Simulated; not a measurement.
# Cs2SrWCl6, PBE: a self-consistent calculation at fixed positions

Program: an electronic-structure code (development build), plane waves with its own PAW datasets. The cell is a known structure type with other elements put in, then strained and with its atoms displaced. It was generated, and needn't be a real material.

## Input

Lengths are in Å, energies in eV and positions fractional. Keys for the starting density, mixing and convergence are left out.

```yaml
crystal:
  lattice:
    - [-0.122576, 5.504755, 5.453003]
    - [5.180146, 0.118037, 5.21239]
    - [5.179301, 5.263297, 0.118882]
  atoms:
    - { symbol: Cs, position: [0.278573, 0.238695, 0.250414] }
    - { symbol: Cs, position: [0.76211, 0.773099, 0.712725] }
    - { symbol: Sr, position: [0.527967, 0.516759, 0.467642] }
    - { symbol: W, position: [0.017512, 0.004704, 0.979207] }
    - { symbol: Cl, position: [0.264761, 0.772703, 0.73301] }
    - { symbol: Cl, position: [0.773326, 0.238947, 0.752068] }
    - { symbol: Cl, position: [0.78715, 0.2328, 0.204861] }
    - { symbol: Cl, position: [0.2107, 0.772949, 0.235241] }
    - { symbol: Cl, position: [0.762621, 0.785169, 0.235818] }
    - { symbol: Cl, position: [0.224688, 0.24181, 0.78275] }
kpoints:
  mp_grid: { grid: [3, 3, 3], shift: [0.5, 0.5, 0.5] }
magnetization:
  spin_polarized: false
scf:
  occupations: { method: fermi_dirac, width: 0.0744 }
  lower_state_search: "off"
hamiltonian:
  pseudopotentials: { kind: paw }
  xc: pbe
basis:
  ecutwfc: 420
```

## Result

- Free energy: -31761.4778 eV per cell, -3176.1478 eV per atom (its zero depends on the PAW datasets)
- Energy extrapolated to zero smearing: -31761.3787 eV per cell
- Valence electrons: 84
- k-points at the start of the run: 14
- Spin: not polarised

Electrons near each atom are the smooth valence density's integral over a sphere (radii in Å: Cs 1.40, Sr 1.40, W 1.40, Cl 1.28). The spheres may overlap, only waves up to 11 Å⁻¹ are summed, and the values aren't ionic charges.

| Atom | Electrons |
|---|---|
| Cs 1 | 6.68 |
| Cs 2 | 6.69 |
| Sr 3 | 8.08 |
| W 4 | 12.48 |
| Cl 5 | 6.28 |
| Cl 6 | 6.27 |
| Cl 7 | 6.32 |
| Cl 8 | 6.30 |
| Cl 9 | 6.30 |
| Cl 10 | 6.31 |

Long-wave Fourier components of the smooth valence density, as its integral over the cell times exp(-iG·r), in electrons:

| h k l | d, Å | Re | Im |
|---|---|---|---|
| 1 0 0 | 6.327 | 7.95 | 0.20 |
| 1 1 1 | 6.134 | 9.46 | 0.47 |
| 0 0 1 | 5.956 | 5.79 | -0.07 |
| 0 1 0 | 5.956 | 9.68 | 0.21 |
| 1 0 1 | 5.315 | 18.2 | -0.28 |
| 1 1 0 | 5.263 | 17.5 | -3.00 |
| 0 1 1 | 5.239 | 17.8 | -2.68 |
| 2 1 1 | 3.873 | 15.0 | -5.93 |
| 1 -1 0 | 3.773 | 14.8 | -0.25 |
| 1 0 -1 | 3.755 | 14.3 | -4.01 |
| 1 1 2 | 3.690 | 14.3 | -1.76 |
| 1 2 1 | 3.673 | 14.5 | -0.35 |
| 0 1 -1 | 3.620 | 13.3 | -5.31 |
| 2 0 1 | 3.287 | 2.27 | -0.68 |

This state isn't known to be the ground state.
